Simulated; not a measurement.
# Sb2Eu2Mn2F2, r2SCAN: a self-consistent calculation at fixed positions

Program: an electronic-structure code (development build), plane waves with its own PAW datasets. The cell is strained, with displaced atoms. It was generated, and needn't be a real material.

## Input

Lengths are in Å, energies in eV and positions fractional. Keys for the starting density, mixing and convergence are left out.

```yaml
crystal:
  lattice:
    - [4.288129, 0.002066, 0.003336]
    - [0.002066, 4.292285, -0.003846]
    - [0.0073, -0.008416, 9.373769]
  atoms:
    - { symbol: Sb, position: [0.004941, 0.504535, 0.321589] }
    - { symbol: Sb, position: [0.491835, 0.020993, 0.677288] }
    - { symbol: Eu, position: [0.504877, 0.985069, 0.143582] }
    - { symbol: Eu, position: [0.001727, 0.507545, 0.857926] }
    - { symbol: Mn, position: [0.994937, 0.001178, 0.504668] }
    - { symbol: Mn, position: [0.504172, 0.48725, 0.496738] }
    - { symbol: F, position: [0.496227, 0.518953, 0.001996] }
    - { symbol: F, position: [0.979385, 0.997927, 0.008704] }
kpoints:
  mp_grid: { grid: [4, 4, 2], shift: [0.5, 0.5, 0.0] }
magnetization:
  spin_polarized: false
scf:
  occupations: { method: fermi_dirac }
  lower_state_search: standard
hamiltonian:
  pseudopotentials: { kind: paw }
  xc: r2scan
basis:
  ecutwfc: 500
```

## Result

- Free energy: -39976.5209 eV per cell, -4997.0651 eV per atom (its zero depends on the PAW datasets)
- Energy extrapolated to zero smearing: -39976.2597 eV per cell
- Valence electrons: 108
- k-points at the start of the run: 16
- Spin: not polarised

Electrons near each atom are the smooth valence density's integral over a sphere (radii in Å: Sb 1.40, Eu 1.40, Mn 1.40, F 0.96). The spheres may overlap, only waves up to 11 Å⁻¹ are summed, and the values aren't ionic charges.

| Atom | Electrons |
|---|---|
| Sb 1 | 13.25 |
| Sb 2 | 13.26 |
| Eu 3 | 14.65 |
| Eu 4 | 14.64 |
| Mn 5 | 14.24 |
| Mn 6 | 14.25 |
| F 7 | 6.74 |
| F 8 | 6.74 |

Long-wave Fourier components of the smooth valence density, as its integral over the cell times exp(-iG·r), in electrons:

| h k l | d, Å | Re | Im |
|---|---|---|---|
| 0 0 1 | 9.374 | -7.91 | -0.47 |
| 0 0 2 | 4.687 | 17.7 | -1.13 |
| 0 1 0 | 4.292 | -0.05 | 0.31 |
| 1 0 0 | 4.288 | -0.04 | 0.70 |
| 0 1 -1 | 3.905 | -2.11 | 2.00 |
| 1 0 1 | 3.902 | 0.71 | -0.23 |
| 0 1 1 | 3.900 | 1.84 | 4.76 |
| 1 0 -1 | 3.897 | -0.51 | 1.21 |
| 0 1 -2 | 3.168 | 0.68 | 35.7 |
| 1 0 2 | 3.166 | 0.33 | 34.3 |
| 0 1 2 | 3.163 | -0.65 | -35.6 |
| 1 0 -2 | 3.161 | -0.34 | -30.9 |
| 0 0 3 | 3.125 | -10.1 | -0.40 |
| 1 1 0 | 3.035 | -5.56 | 2.30 |

This state isn't known to be the ground state.
